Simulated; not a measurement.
# LaPb, PBE: a self-consistent calculation at fixed positions

Program: an electronic-structure code (development build), plane waves with its own PAW datasets. The cell is a known structure type with other elements put in, then strained and with its atoms displaced. It was generated, and needn't be a real material.

## Input

Lengths are in Å, energies in eV and positions fractional. Keys for the starting density, mixing and convergence are left out.

```yaml
crystal:
  lattice:
    - [-0.087103, 3.273969, 3.319702]
    - [3.099207, 0.019603, 3.212996]
    - [3.189767, 3.257822, -0.070956]
  atoms:
    - { symbol: La, position: [0.095628, 0.966309, 0.029825] }
    - { symbol: Pb, position: [0.452245, 0.475623, 0.509027] }
kpoints:
  mp_grid: { grid: [5, 5, 5], shift: [0.5, 0.5, 0.5] }
magnetization:
  spin_polarized: false
scf:
  occupations: { method: fermi_dirac, width: 0.0547 }
  lower_state_search: "off"
hamiltonian:
  pseudopotentials: { kind: paw }
  xc: pbe
basis:
  ecutwfc: 420
```

## Result

- Free energy: -18156.2988 eV per cell, -9078.1494 eV per atom (its zero depends on the PAW datasets)
- Energy extrapolated to zero smearing: -18156.2864 eV per cell
- Valence electrons: 25
- k-points at the start of the run: 63
- Spin: not polarised

Electrons near each atom are the smooth valence density's integral over a sphere (radii in Å: La 1.40, Pb 1.40). The spheres may overlap, only waves up to 11 Å⁻¹ are summed, and the values aren't ionic charges.

| Atom | Electrons |
|---|---|
| La 1 | 8.31 |
| Pb 2 | 12.29 |

Long-wave Fourier components of the smooth valence density, as its integral over the cell times exp(-iG·r), in electrons:

| h k l | d, Å | Re | Im |
|---|---|---|---|
| 1 0 0 | 3.830 | -4.28 | -5.97 |
| 0 0 1 | 3.805 | -3.77 | -0.52 |
| 1 1 1 | 3.695 | -3.87 | -6.49 |
| 0 1 0 | 3.666 | -3.70 | -0.24 |
| 1 1 0 | 3.298 | 11.6 | 1.89 |
| 1 0 1 | 3.256 | 11.0 | -1.17 |
| 0 1 1 | 3.184 | 12.3 | 0.87 |
| 1 0 -1 | 2.356 | 7.33 | 0.92 |
| 2 1 1 | 2.330 | 5.02 | 1.31 |
| 0 1 -1 | 2.304 | 7.26 | 1.98 |
| 1 1 2 | 2.278 | 6.49 | 0.20 |
| 1 -1 0 | 2.275 | 6.64 | -0.83 |
| 1 2 1 | 2.231 | 6.26 | 1.88 |
| 2 1 0 | 2.017 | -2.26 | -4.21 |

This state isn't known to be the ground state.
